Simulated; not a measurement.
# ZrF6Cs2, r2SCAN: a self-consistent calculation at fixed positions

Program: an electronic-structure code (development build), plane waves with its own PAW datasets. The cell is strained, with displaced atoms. It was generated, and needn't be a real material.

## Input

Lengths are in Å, energies in eV and positions fractional. Keys for the starting density, mixing and convergence are left out.

```yaml
crystal:
  lattice:
    - [3.152999, 5.443749, -0.059055]
    - [-3.162261, 5.449097, -0.05343]
    - [-0.004397, -0.050759, 4.943546]
  atoms:
    - { symbol: Zr, position: [0.998623, 0.000474, 0.001026] }
    - { symbol: F, position: [0.146517, 0.691689, 0.213599] }
    - { symbol: F, position: [0.159342, 0.161393, 0.204859] }
    - { symbol: F, position: [0.684908, 0.158719, 0.197989] }
    - { symbol: F, position: [0.85482, 0.300789, 0.810115] }
    - { symbol: F, position: [0.316711, 0.841713, 0.799397] }
    - { symbol: F, position: [0.834463, 0.841868, 0.803607] }
    - { symbol: Cs, position: [0.342267, 0.324958, 0.684264] }
    - { symbol: Cs, position: [0.664697, 0.666896, 0.298534] }
kpoints:
  mp_grid: { grid: [4, 4, 4], shift: [0.5, 0.0, 0.0] }
magnetization:
  spin_polarized: false
scf:
  occupations: { method: gaussian, width: 0.014 }
  lower_state_search: "off"
hamiltonian:
  pseudopotentials: { kind: paw }
  xc: r2scan
basis:
  ecutwfc: 500
```

## Result

- Free energy: -20440.8768 eV per cell, -2271.2085 eV per atom (its zero depends on the PAW datasets)
- Energy extrapolated to zero smearing: -20440.8768 eV per cell
- Valence electrons: 72
- k-points at the start of the run: 32
- Spin: not polarised

Electrons near each atom are the smooth valence density's integral over a sphere (radii in Å: Zr 1.40, F 0.96, Cs 1.40). The spheres may overlap, only waves up to 11 Å⁻¹ are summed, and the values aren't ionic charges.

| Atom | Electrons |
|---|---|
| Zr 1 | 10.76 |
| F 2 | 6.77 |
| F 3 | 6.77 |
| F 4 | 6.77 |
| F 5 | 6.80 |
| F 6 | 6.76 |
| F 7 | 6.77 |
| Cs 8 | 6.70 |
| Cs 9 | 6.70 |

Long-wave Fourier components of the smooth valence density, as its integral over the cell times exp(-iG·r), in electrons:

| h k l | d, Å | Re | Im |
|---|---|---|---|
| 0 1 0 | 5.467 | 13.0 | -0.34 |
| 1 0 0 | 5.459 | 12.1 | 0.32 |
| 1 1 0 | 5.446 | 11.5 | 0.08 |
| 0 0 1 | 4.943 | 16.5 | -0.66 |
| 1 1 -1 | 3.698 | 8.91 | -0.62 |
| 1 0 -1 | 3.686 | 13.0 | 2.01 |
| 0 1 -1 | 3.683 | 12.9 | -0.94 |
| 0 1 1 | 3.651 | 9.55 | 0.34 |
| 1 0 1 | 3.643 | 9.29 | 0.89 |
| 1 1 1 | 3.623 | 13.0 | -0.72 |
| 1 -1 0 | 3.158 | 2.01 | 0.44 |
| 1 2 0 | 3.150 | 1.67 | -0.34 |
| 2 1 0 | 3.145 | 1.43 | -0.05 |
| 0 2 0 | 2.734 | -14.3 | -0.46 |

This state isn't known to be the ground state.
